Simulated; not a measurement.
# ZrSe2, a composed functional: a self-consistent calculation at fixed positions

Program: an electronic-structure code (development build), plane waves with its own PAW datasets. The cell is a known structure type with other elements put in, then strained and with its atoms displaced. It was generated, and needn't be a real material.

## Input

Lengths are in Å, energies in eV and positions fractional. Keys for the starting density, mixing and convergence are left out.

```yaml
crystal:
  lattice:
    - [1.938308, 3.213907, 0.01346]
    - [-1.916329, 3.201218, -0.009147]
    - [0.036432, 0.004013, 6.226605]
  atoms:
    - { symbol: Zr, position: [0.980091, 0.015867, 0.967595] }
    - { symbol: Se, position: [0.32707, 0.278834, 0.311522] }
    - { symbol: Se, position: [0.674721, 0.795008, 0.733415] }
kpoints:
  mp_grid: { grid: [5, 6, 3], shift: [0.5, 0.5, 0.5] }
magnetization:
  spin_polarized: false
scf:
  occupations: { method: cold, width: 0.2166 }
  lower_state_search: "off"
hamiltonian:
  pseudopotentials: { kind: paw }
  xc: { exchange: r2scan, correlation: pbesol }
basis:
  ecutwfc: 500
```

## Result

- Free energy: -15172.6614 eV per cell, -5057.5538 eV per atom (its zero depends on the PAW datasets)
- Energy extrapolated to zero smearing: -15172.6631 eV per cell
- Valence electrons: 44
- k-points at the start of the run: 45
- Spin: not polarised

Electrons near each atom are the smooth valence density's integral over a sphere (radii in Å: Zr 1.40, Se 1.40). The spheres may overlap, only waves up to 11 Å⁻¹ are summed, and the values aren't ionic charges.

| Atom | Electrons |
|---|---|
| Zr 1 | 9.99 |
| Se 2 | 14.89 |
| Se 3 | 15.38 |

Long-wave Fourier components of the smooth valence density, as its integral over the cell times exp(-iG·r), in electrons:

| h k l | d, Å | Re | Im |
|---|---|---|---|
| 0 0 1 | 6.226 | 2.56 | 2.84 |
| 1 0 0 | 3.314 | -4.25 | 0.93 |
| 0 1 0 | 3.294 | 7.60 | -0.86 |
| 1 1 0 | 3.208 | -13.9 | 5.08 |
| 0 0 2 | 3.113 | -13.5 | 7.94 |
| 1 0 1 | 2.938 | -10.7 | 4.21 |
| 0 1 -1 | 2.923 | 26.0 | -3.60 |
| 1 0 -1 | 2.912 | 26.2 | 2.40 |
| 0 1 1 | 2.901 | -13.9 | 8.25 |
| 1 1 1 | 2.853 | 17.2 | -3.62 |
| 1 1 -1 | 2.850 | 1.50 | -0.52 |
| 1 0 2 | 2.281 | 17.2 | -2.12 |
| 0 1 -2 | 2.273 | -5.41 | -2.60 |
| 1 0 -2 | 2.257 | 3.83 | -1.33 |

This state isn't known to be the ground state.
